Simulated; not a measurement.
# Si4Ni4, a composed functional: a self-consistent calculation at fixed positions

Program: an electronic-structure code (development build), plane waves with its own PAW datasets. The cell is a known structure type with other elements put in, at an estimated volume. It was generated, and needn't be a real material.

## Input

Lengths are in Å, energies in eV and positions fractional. Keys for the starting density, mixing and convergence are left out.

```yaml
crystal:
  lattice:
    - [5.293453, 0.0, 0.0]
    - [0.0, 3.058165, 0.0]
    - [0.0, 0.0, 5.974421]
  atoms:
    - { symbol: Si, position: [0.19, 0.25, 0.57] }
    - { symbol: Si, position: [0.31, 0.75, 0.07] }
    - { symbol: Si, position: [0.69, 0.25, 0.93] }
    - { symbol: Si, position: [0.81, 0.75, 0.43] }
    - { symbol: Ni, position: [0.005, 0.25, 0.2] }
    - { symbol: Ni, position: [0.495, 0.75, 0.7] }
    - { symbol: Ni, position: [0.505, 0.25, 0.3] }
    - { symbol: Ni, position: [0.995, 0.75, 0.8] }
kpoints:
  mp_grid: { grid: [4, 6, 3], shift: [0.5, 0.0, 0.5] }
magnetization:
  spin_polarized: false
scf:
  occupations: { method: fermi_dirac }
  lower_state_search: "off"
hamiltonian:
  pseudopotentials: { kind: paw }
  xc: { exchange: r2scan, correlation: pbesol }
basis:
  ecutwfc: 500
```

## Result

- Free energy: -25967.0614 eV per cell, -3245.8827 eV per atom (its zero depends on the PAW datasets)
- Energy extrapolated to zero smearing: -25967.0170 eV per cell
- Valence electrons: 88
- k-points at the start of the run: 16
- Spin: not polarised

Electrons near each atom are the smooth valence density's integral over a sphere (radii in Å: Si 1.40, Ni 1.38). The spheres may overlap, only waves up to 11 Å⁻¹ are summed, and the values aren't ionic charges.

| Atom | Electrons |
|---|---|
| Si 1 | 3.79 |
| Si 2 | 3.79 |
| Si 3 | 3.79 |
| Si 4 | 3.79 |
| Ni 5 | 18.22 |
| Ni 6 | 18.22 |
| Ni 7 | 18.22 |
| Ni 8 | 18.22 |

Long-wave Fourier components of the smooth valence density, as its integral over the cell times exp(-iG·r), in electrons:

| h k l | d, Å | Re | Im |
|---|---|---|---|
| 1 0 1 | 3.962 | 16.2 | 0.00 |
| 1 0 -1 | 3.962 | 16.2 | 0.00 |
| 0 0 2 | 2.987 | -41.6 | 0.00 |
| 0 1 1 | 2.722 | -48.1 | 0.00 |
| 0 1 -1 | 2.722 | 48.1 | 0.00 |
| 2 0 0 | 2.647 | 49.1 | 0.00 |
| 1 0 2 | 2.602 | -2.74 | 0.00 |
| 1 0 -2 | 2.602 | 2.74 | 0.00 |
| 1 1 1 | 2.421 | 1.06 | 0.00 |
| 1 1 -1 | 2.421 | 1.06 | 0.00 |
| 1 -1 1 | 2.421 | -1.06 | 0.00 |
| 1 -1 -1 | 2.421 | -1.06 | 0.00 |
| 2 0 1 | 2.420 | -2.33 | 0.00 |
| 2 0 -1 | 2.420 | 2.33 | 0.00 |

This state isn't known to be the ground state.
